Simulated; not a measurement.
# RuNaO2, a composed functional: a self-consistent calculation at fixed positions

Program: an electronic-structure code (development build), plane waves with its own PAW datasets. The cell is strained, with displaced atoms. It was generated, and needn't be a real material.

## Input

Lengths are in Å, energies in eV and positions fractional. Keys for the starting density, mixing and convergence are left out.

```yaml
crystal:
  lattice:
    - [1.50329, 2.599823, 0.010337]
    - [-1.496909, 2.596139, -0.003452]
    - [0.022987, -1.724745, 5.477666]
  atoms:
    - { symbol: Ru, position: [0.518952, 0.501224, 0.514176], spin: 2.0 }
    - { symbol: Na, position: [0.006112, 0.020947, 0.002223] }
    - { symbol: O, position: [0.230783, 0.245167, 0.703606] }
    - { symbol: O, position: [0.758365, 0.776498, 0.292632] }
kpoints:
  mp_grid: { grid: [7, 7, 4], shift: [0, 0, 0] }
magnetization:
  spin_polarized: true
scf:
  occupations: { method: fermi_dirac }
hamiltonian:
  pseudopotentials: { kind: paw }
  xc: { exchange: pbe, correlation: pbe, exx: { coeff: 0.343 } }
basis:
  ecutwfc: 420
```

## Result

- Free energy: -8501.6797 eV per cell, -2125.4199 eV per atom (its zero depends on the PAW datasets)
- Energy extrapolated to zero smearing: -8501.6797 eV per cell
- Valence electrons: 37
- k-points at the start of the run: 99
- Spin: collinear
- Total spin moment of the cell: about 1.0 μB

Electrons near each atom are the smooth valence density's integral over a sphere (radii in Å: Ru 1.40, Na 1.40, O 0.95). The spheres may overlap, only waves up to 11 Å⁻¹ are summed, and the values aren't ionic charges. The spin moments are the program's own, from other spheres that don't overlap.

| Atom | Electrons | Spin moment, μB |
|---|---|---|
| Ru 1 | 15.48 | 0.66 |
| Na 2 | 8.50 | 0.00 |
| O 3 | 5.82 | 0.04 |
| O 4 | 5.75 | 0.04 |

Long-wave Fourier components of the smooth valence density, as the integral over the cell of the density times exp(-iG·r), in electrons:

| h k l | d, Å | Re | Im |
|---|---|---|---|
| 0 0 1 | 5.480 | -8.48 | 1.01 |
| 0 0 2 | 2.740 | 7.83 | -1.94 |
| 1 0 0 | 2.573 | -1.16 | 0.74 |
| 1 1 -1 | 2.565 | -1.21 | -0.70 |
| 0 1 0 | 2.561 | -1.16 | -0.80 |
| 0 1 -1 | 2.480 | 6.26 | 0.54 |
| 1 1 0 | 2.479 | 6.16 | -1.77 |
| 1 0 -1 | 2.473 | 6.31 | -0.56 |
| 1 0 1 | 2.207 | 18.7 | -1.41 |
| 1 1 -2 | 2.193 | 18.7 | -0.82 |
| 0 1 1 | 2.188 | 18.6 | -1.83 |
| 0 1 -2 | 2.044 | 2.08 | -1.85 |
| 1 1 1 | 2.041 | 2.11 | 0.25 |
| 1 0 -2 | 2.031 | 2.12 | -0.38 |

This state isn't known to be the ground state.
